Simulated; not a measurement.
# LaVO3, PBEsol with spin-orbit coupling: a self-consistent calculation at fixed positions

Program: an electronic-structure code (development build), plane waves with its own PAW datasets. The cell is a known structure type with other elements put in, at an estimated volume. It was generated, and needn't be a real material.

## Input

Lengths are in Å, energies in eV and positions fractional. Keys for the starting density, mixing and convergence are left out.

```yaml
crystal:
  lattice:
    - [3.825931, 0.0, 0.0]
    - [0.0, 3.825931, 0.0]
    - [0.0, 0.0, 3.825931]
  atoms:
    - { symbol: La, position: [0.0, 0.0, 0.0] }
    - { symbol: V, position: [0.5, 0.5, 0.5], spin: 2, spin_axis: [1.0, 0.0, 0.0] }
    - { symbol: O, position: [0.5, 0.5, 0.0] }
    - { symbol: O, position: [0.0, 0.5, 0.5] }
    - { symbol: O, position: [0.5, 0.0, 0.5] }
kpoints:
  mp_grid: { grid: [5, 5, 5], shift: [0.0, 0.0, 0.0] }
magnetization:
  noncollinear: true
  spin_orbit: true
scf:
  occupations: { method: fermi_dirac, width: 0.0231 }
hamiltonian:
  pseudopotentials: { kind: paw_fr }
  xc: pbesol
basis:
  ecutwfc: 420
```

## Result

- Free energy: -10741.6405 eV per cell, -2148.3281 eV per atom (its zero depends on the PAW datasets)
- Energy extrapolated to zero smearing: -10741.6390 eV per cell
- Valence electrons: 42
- k-points at the start of the run: 18
- Spin: spinor wavefunctions
- Total spin moment of the cell: about (0.1, 0.0, 0.0) μB

Electrons near each atom are the smooth valence density's integral over a sphere (radii in Å: La 1.40, V 1.40, O 0.95). The spheres may overlap, only waves up to 11 Å⁻¹ are summed, and the values aren't ionic charges. The spin moments are the program's own, under a smooth weight round each atom that overlaps its neighbours', so an atom can show some of a neighbour's spin and they needn't add up to the total.

| Atom | Electrons | Spin moment (x, y, z), μB |
|---|---|---|
| La 1 | 8.19 | 0.00, 0.00, 0.00 |
| V 2 | 13.82 | 0.12, 0.00, 0.00 |
| O 3 | 5.75 | 0.02, 0.00, 0.00 |
| O 4 | 5.75 | 0.02, 0.00, 0.00 |
| O 5 | 5.75 | 0.02, 0.00, 0.00 |

Long-wave Fourier components of the smooth valence density, as the integral over the cell of the density times exp(-iG·r), in electrons:

| h k l | d, Å | Re | Im |
|---|---|---|---|
| 0 0 1 | 3.826 | -9.01 | 0.00 |
| 0 1 0 | 3.826 | -9.01 | 0.00 |
| 1 0 0 | 3.826 | -9.01 | 0.00 |
| 0 1 1 | 2.705 | 6.83 | 0.00 |
| 0 1 -1 | 2.705 | 6.83 | 0.00 |
| 1 0 1 | 2.705 | 6.83 | 0.00 |
| 1 0 -1 | 2.705 | 6.83 | 0.00 |
| 1 1 0 | 2.705 | 6.83 | 0.00 |
| 1 -1 0 | 2.705 | 6.83 | 0.00 |
| 1 1 1 | 2.209 | 5.97 | 0.00 |
| 1 1 -1 | 2.209 | 5.97 | 0.00 |
| 1 -1 1 | 2.209 | 5.97 | 0.00 |
| 1 -1 -1 | 2.209 | 5.97 | 0.00 |
| 0 0 2 | 1.913 | 15.0 | 0.00 |

This state isn't known to be the ground state.
